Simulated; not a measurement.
# MnSe, PBE0: a self-consistent calculation at fixed positions

Program: an electronic-structure code (development build), plane waves with its own PAW datasets. The cell is a crystal's, with a point defect. It was generated, and needn't be a real material.

## Input

Lengths are in Å, energies in eV and positions fractional. Keys for the starting density, mixing and convergence are left out.

```yaml
crystal:
  lattice:
    - [-0.011643, 2.727177, 2.616722]
    - [2.76401, -0.061893, 2.666972]
    - [2.715581, 2.728998, -0.013463]
  atoms:
    - { symbol: Mn, position: [0.008286, 0.009838, 0.992081], spin: 4.5 }
    - { symbol: Se, position: [0.473555, 0.506832, 0.519768] }
kpoints:
  mp_grid: { grid: [6, 6, 6], shift: [0, 0, 0] }
magnetization:
  spin_polarized: true
scf:
  occupations: { method: fermi_dirac }
hamiltonian:
  pseudopotentials: { kind: paw }
  xc: pbe0
basis:
  ecutwfc: 420
```

## Result

- Free energy: -9370.6014 eV per cell, -4685.3007 eV per atom (its zero depends on the PAW datasets)
- Energy extrapolated to zero smearing: -9370.6014 eV per cell
- Valence electrons: 31
- k-points at the start of the run: 112
- Spin: collinear
- Total spin moment of the cell: about 5.0 μB

Electrons near each atom are the smooth valence density's integral over a sphere (radii in Å: Mn 1.40, Se 1.40). The spheres may overlap, only waves up to 11 Å⁻¹ are summed, and the values aren't ionic charges. The spin moments are the program's own, from other spheres that don't overlap.

| Atom | Electrons | Spin moment, μB |
|---|---|---|
| Mn 1 | 13.84 | 4.48 |
| Se 2 | 15.24 | 0.11 |

Long-wave Fourier components of the smooth valence density, as its integral over the cell times exp(-iG·r), in electrons:

| h k l | d, Å | Re | Im |
|---|---|---|---|
| 0 1 0 | 3.198 | -0.76 | -0.17 |
| 0 0 1 | 3.124 | -0.63 | 1.93 |
| 1 0 0 | 3.119 | -0.56 | -2.43 |
| 1 1 1 | 3.104 | -0.71 | -0.67 |
| 1 0 1 | 2.758 | 20.1 | 0.41 |
| 0 1 1 | 2.745 | 19.9 | -1.82 |
| 1 1 0 | 2.648 | 19.3 | 0.14 |
| 1 -1 0 | 1.967 | 14.9 | 1.65 |
| 0 1 -1 | 1.933 | 14.7 | -0.21 |
| 1 1 2 | 1.925 | 14.7 | -1.03 |
| 1 2 1 | 1.919 | 14.6 | -1.24 |
| 1 0 -1 | 1.893 | 14.1 | 1.36 |
| 2 1 1 | 1.888 | 14.3 | 0.37 |
| 1 -1 1 | 1.679 | -0.11 | -0.16 |

This state isn't known to be the ground state.
